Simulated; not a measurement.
# Pb4Cd4Ba2, HSE06: a self-consistent calculation at fixed positions

Program: an electronic-structure code (development build), plane waves with its own PAW datasets. The cell is a known structure type with other elements put in, then strained and with its atoms displaced. It was generated, and needn't be a real material.

## Input

Lengths are in Å, energies in eV and positions fractional. Keys for the starting density, mixing and convergence are left out.

```yaml
crystal:
  lattice:
    - [5.083075, 0.005047, -0.028902]
    - [0.005047, 5.18894, -0.014761]
    - [-0.069822, -0.035658, 12.297861]
  atoms:
    - { symbol: Pb, position: [0.965292, 0.438884, 0.872374] }
    - { symbol: Pb, position: [0.525148, 0.996559, 0.138191] }
    - { symbol: Cd, position: [0.99541, 0.454816, 0.614698] }
    - { symbol: Cd, position: [0.517509, 0.978325, 0.383815] }
    - { symbol: Ba, position: [0.01017, 0.507296, 0.244248] }
    - { symbol: Ba, position: [0.498177, 0.937269, 0.762877] }
    - { symbol: Pb, position: [0.035753, 0.001673, 0.505111] }
    - { symbol: Pb, position: [0.484771, 0.502588, 0.509239] }
    - { symbol: Cd, position: [0.983239, 0.028094, 6.1e-05] }
    - { symbol: Cd, position: [0.478393, 0.473825, 0.989184] }
kpoints:
  mp_grid: { grid: [2, 2, 1], shift: [0, 0, 0] }
magnetization:
  spin_polarized: false
scf:
  occupations: { method: fermi_dirac }
hamiltonian:
  pseudopotentials: { kind: paw }
  xc: hse06
basis:
  ecutwfc: 420
```

## Result

The hybrid ran on the mesh above. Its free energy and density were then corrected to a 4×4×2 mesh, by adding the change that a PBE run showed between the two meshes.

- Free energy: -92584.1598 eV per cell, -9258.4160 eV per atom (its zero depends on the PAW datasets)
- Valence electrons: 156
- k-points at the start of the run: 4
- Spin: not polarised

Electrons near each atom are the smooth valence density's integral over a sphere (radii in Å: Pb 1.40, Cd 1.40, Ba 1.40). The spheres may overlap, only waves up to 11 Å⁻¹ are summed, and the values aren't ionic charges.

| Atom | Electrons |
|---|---|
| Pb 1 | 12.14 |
| Pb 2 | 12.07 |
| Cd 3 | 18.81 |
| Cd 4 | 18.75 |
| Ba 5 | 7.30 |
| Ba 6 | 7.31 |
| Pb 7 | 12.11 |
| Pb 8 | 12.10 |
| Cd 9 | 18.75 |
| Cd 10 | 18.70 |

Long-wave Fourier components of the smooth valence density, as its integral over the cell times exp(-iG·r), in electrons:

| h k l | d, Å | Re | Im |
|---|---|---|---|
| 0 0 1 | 12.297 | 2.04 | 1.75 |
| 0 0 2 | 6.149 | 46.7 | 1.12 |
| 0 1 0 | 5.189 | 0.79 | -9.36 |
| 1 0 0 | 5.083 | -0.19 | 2.01 |
| 0 1 -1 | 4.790 | -5.86 | 20.5 |
| 0 1 1 | 4.771 | 5.77 | -33.1 |
| 1 0 -1 | 4.716 | -0.22 | -20.4 |
| 1 0 1 | 4.679 | 0.79 | 28.0 |
| 0 0 3 | 4.099 | 12.7 | 7.77 |
| 0 1 -2 | 3.977 | 1.70 | -19.2 |
| 0 1 2 | 3.954 | -3.57 | 3.96 |
| 1 0 -2 | 3.940 | 3.39 | 12.0 |
| 1 0 2 | 3.896 | -0.29 | -18.3 |
| 1 1 0 | 3.635 | -7.13 | -8.17 |

This state isn't known to be the ground state.
